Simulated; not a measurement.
# TiCSi2O4, LDA: a self-consistent calculation at fixed positions

Program: an electronic-structure code (development build), plane waves with its own PAW datasets. The cell is a stack of two films. It was generated, and needn't be a real material.

## Input

Lengths are in Å, energies in eV and positions fractional. Keys for the starting density, mixing and convergence are left out.

```yaml
crystal:
  lattice:
    - [3.303021, 0.011408, -0.013064]
    - [0.013924, 4.00188, 0.022199]
    - [-0.031854, 0.044349, 7.910252]
  atoms:
    - { symbol: Ti, position: [0.848326, 0.720471, 0.128105] }
    - { symbol: C, position: [0.356122, 0.2321, 0.112312] }
    - { symbol: Si, position: [0.840589, 0.416729, 0.349681] }
    - { symbol: Si, position: [0.383124, 0.831606, 0.663838] }
    - { symbol: O, position: [0.804675, 0.702556, 0.54731] }
    - { symbol: O, position: [0.454894, 0.554161, 0.923062] }
    - { symbol: O, position: [0.843229, 0.065996, 0.839312] }
    - { symbol: O, position: [0.373025, 0.164419, 0.471923] }
kpoints:
  mp_grid: { grid: [5, 5, 3], shift: [0.5, 0.0, 0.5] }
magnetization:
  spin_polarized: false
scf:
  occupations: { method: gaussian, width: 0.0335 }
  lower_state_search: "off"
hamiltonian:
  pseudopotentials: { kind: paw }
  xc: lda
basis:
  ecutwfc: 420
```

## Result

- Free energy: -6122.3424 eV per cell, -765.2928 eV per atom (its zero depends on the PAW datasets)
- Energy extrapolated to zero smearing: -6122.3423 eV per cell
- Valence electrons: 48
- k-points at the start of the run: 38
- Spin: not polarised

Electrons near each atom are the smooth valence density's integral over a sphere (radii in Å: Ti 1.40, C 1.06, Si 1.40, O 0.95). The spheres may overlap, only waves up to 11 Å⁻¹ are summed, and the values aren't ionic charges.

| Atom | Electrons |
|---|---|
| Ti 1 | 10.87 |
| C 2 | 3.18 |
| Si 3 | 3.56 |
| Si 4 | 3.46 |
| O 5 | 5.69 |
| O 6 | 5.35 |
| O 7 | 5.31 |
| O 8 | 5.54 |

Long-wave Fourier components of the smooth valence density, as its integral over the cell times exp(-iG·r), in electrons:

| h k l | d, Å | Re | Im |
|---|---|---|---|
| 0 0 1 | 7.910 | 3.88 | -1.87 |
| 0 1 0 | 4.002 | -1.07 | 6.39 |
| 0 0 2 | 3.955 | 8.18 | -3.58 |
| 0 1 1 | 3.587 | -1.81 | 6.91 |
| 0 1 -1 | 3.555 | -4.58 | -0.03 |
| 1 0 0 | 3.303 | -0.67 | 8.46 |
| 1 0 -1 | 3.057 | 1.15 | 4.64 |
| 1 0 1 | 3.039 | 1.14 | 0.58 |
| 0 1 2 | 2.829 | 6.97 | 2.61 |
| 0 1 -2 | 2.797 | -11.7 | -0.97 |
| 0 0 3 | 2.637 | -14.3 | -0.28 |
| 1 1 0 | 2.556 | -8.08 | 5.31 |
| 1 0 -2 | 2.545 | -9.03 | 2.72 |
| 1 -1 0 | 2.539 | 12.5 | -6.13 |

This state isn't known to be the ground state.
